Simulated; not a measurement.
# Ga4Ti2Er, r2SCAN: a self-consistent calculation at fixed positions

Program: an electronic-structure code (development build), plane waves with its own PAW datasets. The cell is strained, with displaced atoms. It was generated, and needn't be a real material.

## Input

Lengths are in Å, energies in eV and positions fractional. Keys for the starting density, mixing and convergence are left out.

```yaml
crystal:
  lattice:
    - [0.008956, 0.062271, 5.626401]
    - [3.463423, -3.427115, 2.78052]
    - [3.353334, 3.325981, -2.76954]
  atoms:
    - { symbol: Ga, position: [0.303681, 0.980156, 0.622298] }
    - { symbol: Ga, position: [0.338732, 0.389871, 0.000562] }
    - { symbol: Ga, position: [0.725313, 0.005428, 0.362814] }
    - { symbol: Ga, position: [0.677568, 0.586911, 0.985002] }
    - { symbol: Ti, position: [0.768627, 0.450268, 0.459393] }
    - { symbol: Ti, position: [0.266544, 0.484978, 0.492463] }
    - { symbol: Er, position: [0.005993, 0.012971, 0.001451] }
kpoints:
  mp_grid: { grid: [4, 4, 4], shift: [0.0, 0.5, 0.5] }
magnetization:
  spin_polarized: true
scf:
  occupations: { method: fermi_dirac, width: 0.0242 }
hamiltonian:
  pseudopotentials: { kind: paw }
  xc: r2scan
basis:
  ecutwfc: 500
```

## Result

- Free energy: -32272.7502 eV per cell, -4610.3929 eV per atom (its zero depends on the PAW datasets)
- Energy extrapolated to zero smearing: -32272.7466 eV per cell
- Valence electrons: 98
- k-points at the start of the run: 32
- Spin: collinear
- Total spin moment of the cell: about 5.0 μB

Electrons near each atom are the smooth valence density's integral over a sphere (radii in Å: Ga 1.40, Ti 1.40, Er 1.40). The spheres may overlap, only waves up to 11 Å⁻¹ are summed, and the values aren't ionic charges. The spin moments are the program's own, from other spheres that don't overlap.

| Atom | Electrons | Spin moment, μB |
|---|---|---|
| Ga 1 | 12.14 | -0.01 |
| Ga 2 | 12.26 | -0.02 |
| Ga 3 | 12.18 | -0.02 |
| Ga 4 | 12.25 | -0.01 |
| Ti 5 | 10.93 | 0.63 |
| Ti 6 | 10.77 | 0.84 |
| Er 7 | 19.78 | 2.94 |

Long-wave Fourier components of the smooth valence density, as its integral over the cell times exp(-iG·r), in electrons:

| h k l | d, Å | Re | Im |
|---|---|---|---|
| 0 1 0 | 4.891 | 3.29 | -5.76 |
| 0 0 1 | 4.748 | 6.03 | -2.78 |
| 1 0 0 | 4.386 | 1.98 | 0.35 |
| 1 1 0 | 4.346 | 13.3 | -1.82 |
| 1 0 -1 | 4.330 | -5.41 | 2.54 |
| 1 1 -1 | 4.291 | 1.01 | -0.64 |
| 0 1 1 | 3.407 | -0.64 | 0.80 |
| 0 1 -1 | 3.406 | 3.90 | -0.69 |
| 2 1 -1 | 2.813 | 32.6 | -3.93 |
| 1 -1 0 | 2.725 | 21.8 | -0.07 |
| 1 -1 -1 | 2.712 | 22.8 | -1.68 |
| 1 2 0 | 2.697 | 20.2 | -2.44 |
| 1 2 -1 | 2.683 | 15.1 | -1.18 |
| 1 0 1 | 2.679 | 20.4 | -1.18 |

This state isn't known to be the ground state. An open f shell has many self-consistent states, and a run often ends in a higher one.
